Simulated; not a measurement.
# Fe4O4Cl4, PBE +U: a self-consistent calculation at fixed positions

Program: an electronic-structure code (development build), plane waves with its own PAW datasets. The cell matches entry 9009191 of the Crystallography Open Database, at 1.025 times its volume per atom.

## Input

Lengths are in Å, energies in eV and positions fractional. Keys for the starting density, mixing and convergence are left out.

```yaml
crystal:
  lattice:
    - [7.56104999, 0.0, 0.0]
    - [0.0, 3.32686199, 0.0]
    - [0.0, 0.0, 7.71227099]
  atoms:
    - { symbol: Fe, position: [0.0, 0.5, 0.097] }
    - { symbol: Fe, position: [0.5, 0.5, 0.097] }
    - { symbol: Fe, position: [0.25, 0.0, 0.903] }
    - { symbol: Fe, position: [0.75, 0.0, 0.903] }
    - { symbol: O, position: [0.0, 0.0, 0.917] }
    - { symbol: O, position: [0.5, 0.0, 0.917] }
    - { symbol: O, position: [0.25, 0.5, 0.083] }
    - { symbol: O, position: [0.75, 0.5, 0.083] }
    - { symbol: Cl, position: [0.0, 0.0, 0.305] }
    - { symbol: Cl, position: [0.5, 0.0, 0.305] }
    - { symbol: Cl, position: [0.25, 0.5, 0.695] }
    - { symbol: Cl, position: [0.75, 0.5, 0.695] }
kpoints:
  mp_grid: { grid: [3, 5, 3], shift: [0.0, 0.0, 0.5] }
magnetization:
  spin_polarized: true
scf:
  occupations: { method: gaussian, width: 0.2053 }
hamiltonian:
  pseudopotentials: { kind: paw }
  xc: pbe
  hubbard:
    projectors: all-electron-ortho-atomic
    sites: [{ species: Fe, l: d, u: 6.1, j: 0.59 }]
basis:
  ecutwfc: 420
```

## Result

- Free energy: -24501.5637 eV per cell, -2041.7970 eV per atom (its zero depends on the PAW datasets)
- Energy extrapolated to zero smearing: -24501.5637 eV per cell
- Valence electrons: 116
- k-points at the start of the run: 23 (the crystal's symmetry wasn't imposed)
- Spin: collinear
- Total spin moment of the cell: about 0.0 μB

Electrons near each atom are the smooth valence density's integral over a sphere (radii in Å: Fe 1.40, O 0.95, Cl 1.28). The spheres may overlap, only waves up to 11 Å⁻¹ are summed, and the values aren't ionic charges. The spin moments are the program's own, from other spheres that don't overlap.

| Atom | Electrons | Spin moment, μB |
|---|---|---|
| Fe 1 | 15.86 | -3.75 |
| Fe 2 | 15.86 | 3.75 |
| Fe 3 | 15.86 | -3.75 |
| Fe 4 | 15.86 | 3.75 |
| O 5 | 5.76 | -0.16 |
| O 6 | 5.76 | 0.16 |
| O 7 | 5.76 | -0.16 |
| O 8 | 5.76 | 0.16 |
| Cl 9 | 6.29 | -0.19 |
| Cl 10 | 6.29 | 0.19 |
| Cl 11 | 6.29 | -0.19 |
| Cl 12 | 6.29 | 0.19 |

Long-wave Fourier components of the smooth valence density, as its integral over the cell times exp(-iG·r), in electrons:

| h k l | d, Å | Re | Im |
|---|---|---|---|
| 0 0 1 | 7.712 | 60.1 | 0.00 |
| 0 0 2 | 3.856 | 13.0 | 0.00 |
| 2 0 1 | 3.395 | 0.00 | -32.8 |
| 2 0 -1 | 3.395 | 0.00 | 32.8 |
| 0 1 1 | 3.055 | 0.00 | 21.1 |
| 0 1 -1 | 3.055 | 0.00 | -21.1 |
| 2 0 2 | 2.700 | 0.00 | -17.7 |
| 2 0 -2 | 2.700 | 0.00 | 17.7 |
| 0 0 3 | 2.571 | -1.06 | 0.00 |
| 0 1 2 | 2.519 | 0.00 | 57.8 |
| 0 1 -2 | 2.519 | 0.00 | -57.8 |
| 2 1 0 | 2.498 | -13.9 | 0.00 |
| 2 -1 0 | 2.498 | -13.9 | 0.00 |
| 2 1 1 | 2.376 | -21.6 | 0.00 |

This state isn't known to be the ground state.
